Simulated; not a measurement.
# Ho4In2, PBE +U: a self-consistent calculation at fixed positions

Program: an electronic-structure code (development build), plane waves with its own PAW datasets. The cell matches entry 1538929 of the Crystallography Open Database, at 1.002 times its volume per atom.

## Input

Lengths are in Å, energies in eV and positions fractional. Keys for the starting density, mixing and convergence are left out.

```yaml
crystal:
  lattice:
    - [5.32337558, 0.0, 0.0]
    - [-2.66168779, 4.61017936, 0.0]
    - [0.0, 0.0, 6.66748037]
  atoms:
    - { symbol: Ho, position: [0.0, 0.0, 0.0], spin: 4.0 }
    - { symbol: Ho, position: [0.0, 0.0, 0.5], spin: -4.0 }
    - { symbol: Ho, position: [0.3333, 0.6667, 0.75], spin: 4.0 }
    - { symbol: Ho, position: [0.6666, 0.3333, 0.25], spin: -4.0 }
    - { symbol: In, position: [0.3333, 0.6667, 0.25] }
    - { symbol: In, position: [0.6666, 0.3333, 0.75] }
kpoints:
  mp_grid: { grid: [4, 4, 3], shift: [0.0, 0.0, 0.0] }
magnetization:
  spin_polarized: true
scf:
  occupations: { method: fermi_dirac, width: 0.1006 }
hamiltonian:
  pseudopotentials: { kind: paw }
  xc: pbe
  hubbard:
    projectors: all-electron-ortho-atomic
    sites: [{ species: Ho, l: f, u_eff: 3.62 }]
basis:
  ecutwfc: 420
```

## Result

- Free energy: -56473.1185 eV per cell, -9412.1864 eV per atom (its zero depends on the PAW datasets)
- Energy extrapolated to zero smearing: -56472.9457 eV per cell
- Valence electrons: 110
- k-points at the start of the run: 26
- Spin: collinear
- Total spin moment of the cell: about 0.0 μB

Electrons near each atom are the smooth valence density's integral over a sphere (radii in Å: Ho 1.40, In 1.40). The spheres may overlap, only waves up to 11 Å⁻¹ are summed, and the values aren't ionic charges. The spin moments are the program's own, from other spheres that don't overlap.

| Atom | Electrons | Spin moment, μB |
|---|---|---|
| Ho 1 | 18.87 | 3.60 |
| Ho 2 | 18.87 | -3.60 |
| Ho 3 | 18.88 | 3.70 |
| Ho 4 | 18.88 | -3.69 |
| In 5 | 11.61 | 0.00 |
| In 6 | 11.61 | 0.00 |

Long-wave Fourier components of the smooth valence density, as its integral over the cell times exp(-iG·r), in electrons:

| h k l | d, Å | Re | Im |
|---|---|---|---|
| 0 1 0 | 4.610 | 6.76 | 0.00 |
| 1 0 0 | 4.610 | 6.74 | -0.01 |
| 1 -1 0 | 4.610 | 6.74 | -0.01 |
| 0 1 1 | 3.792 | -11.0 | 0.00 |
| 0 1 -1 | 3.792 | 11.0 | 0.00 |
| 1 0 1 | 3.792 | 11.0 | 0.00 |
| 1 0 -1 | 3.792 | -11.0 | 0.00 |
| 1 -1 1 | 3.792 | -11.0 | 0.00 |
| 1 -1 -1 | 3.792 | 11.0 | 0.00 |
| 0 0 2 | 3.334 | -16.6 | 0.00 |
| 0 1 2 | 2.701 | 44.2 | 0.00 |
| 0 1 -2 | 2.701 | 44.2 | 0.00 |
| 1 0 2 | 2.701 | 44.2 | 0.00 |
| 1 0 -2 | 2.701 | 44.2 | 0.00 |

This state isn't known to be the ground state. An open f shell has many self-consistent states, and a run often ends in a higher one.
